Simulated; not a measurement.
# InErLu2N, PBE: a self-consistent calculation at fixed positions

Program: an electronic-structure code (development build), plane waves with its own PAW datasets. The cell is a crystal's, with a point defect. It was generated, and needn't be a real material.

## Input

Lengths are in Å, energies in eV and positions fractional. Keys for the starting density, mixing and convergence are left out.

```yaml
crystal:
  lattice:
    - [4.637003, -0.002696, -0.001855]
    - [-0.002696, 4.641108, 0.001938]
    - [-0.001855, 0.001938, 4.636889]
  atoms:
    - { symbol: In, position: [0.007463, 0.983865, 0.998916] }
    - { symbol: Er, position: [0.497608, 0.500142, 0.998666] }
    - { symbol: Lu, position: [0.01065, 0.481123, 0.482034] }
    - { symbol: Lu, position: [0.51029, 0.012798, 0.492959] }
    - { symbol: "N", position: [0.526649, 0.496658, 0.49104] }
kpoints:
  mp_grid: { grid: [4, 4, 4], shift: [0.5, 0.5, 0.5] }
magnetization:
  spin_polarized: false
scf:
  occupations: { method: fermi_dirac, width: 0.0524 }
  lower_state_search: "off"
hamiltonian:
  pseudopotentials: { kind: paw }
  xc: pbe
basis:
  ecutwfc: 420
```

## Result

- Free energy: -47537.0489 eV per cell, -9507.4098 eV per atom (its zero depends on the PAW datasets)
- Energy extrapolated to zero smearing: -47536.9256 eV per cell
- Valence electrons: 90
- k-points at the start of the run: 32
- Spin: not polarised

Electrons near each atom are the smooth valence density's integral over a sphere (radii in Å: In 1.40, Er 1.40, Lu 1.40, N 1.02). The spheres may overlap, only waves up to 11 Å⁻¹ are summed, and the values aren't ionic charges.

| Atom | Electrons |
|---|---|
| In 1 | 11.64 |
| Er 2 | 20.21 |
| Lu 3 | 23.03 |
| Lu 4 | 23.03 |
| N 5 | 4.96 |

Long-wave Fourier components of the smooth valence density, as its integral over the cell times exp(-iG·r), in electrons:

| h k l | d, Å | Re | Im |
|---|---|---|---|
| 0 1 0 | 4.641 | -12.2 | -3.21 |
| 1 0 0 | 4.637 | -12.1 | -0.07 |
| 0 0 1 | 4.637 | -17.6 | -3.31 |
| 1 -1 0 | 3.282 | -8.65 | 1.35 |
| 0 1 1 | 3.282 | -3.99 | 5.86 |
| 1 0 -1 | 3.280 | -3.38 | -0.11 |
| 0 1 -1 | 3.279 | -3.35 | 3.13 |
| 1 1 0 | 3.278 | -8.64 | 1.80 |
| 1 0 1 | 3.277 | -3.47 | -2.30 |
| 1 -1 -1 | 2.680 | 48.3 | -5.32 |
| 1 -1 1 | 2.678 | 48.9 | -0.40 |
| 1 1 1 | 2.677 | 48.7 | 2.01 |
| 1 1 -1 | 2.677 | 48.7 | -2.94 |
| 0 2 0 | 2.321 | 48.4 | 2.35 |

This state isn't known to be the ground state.
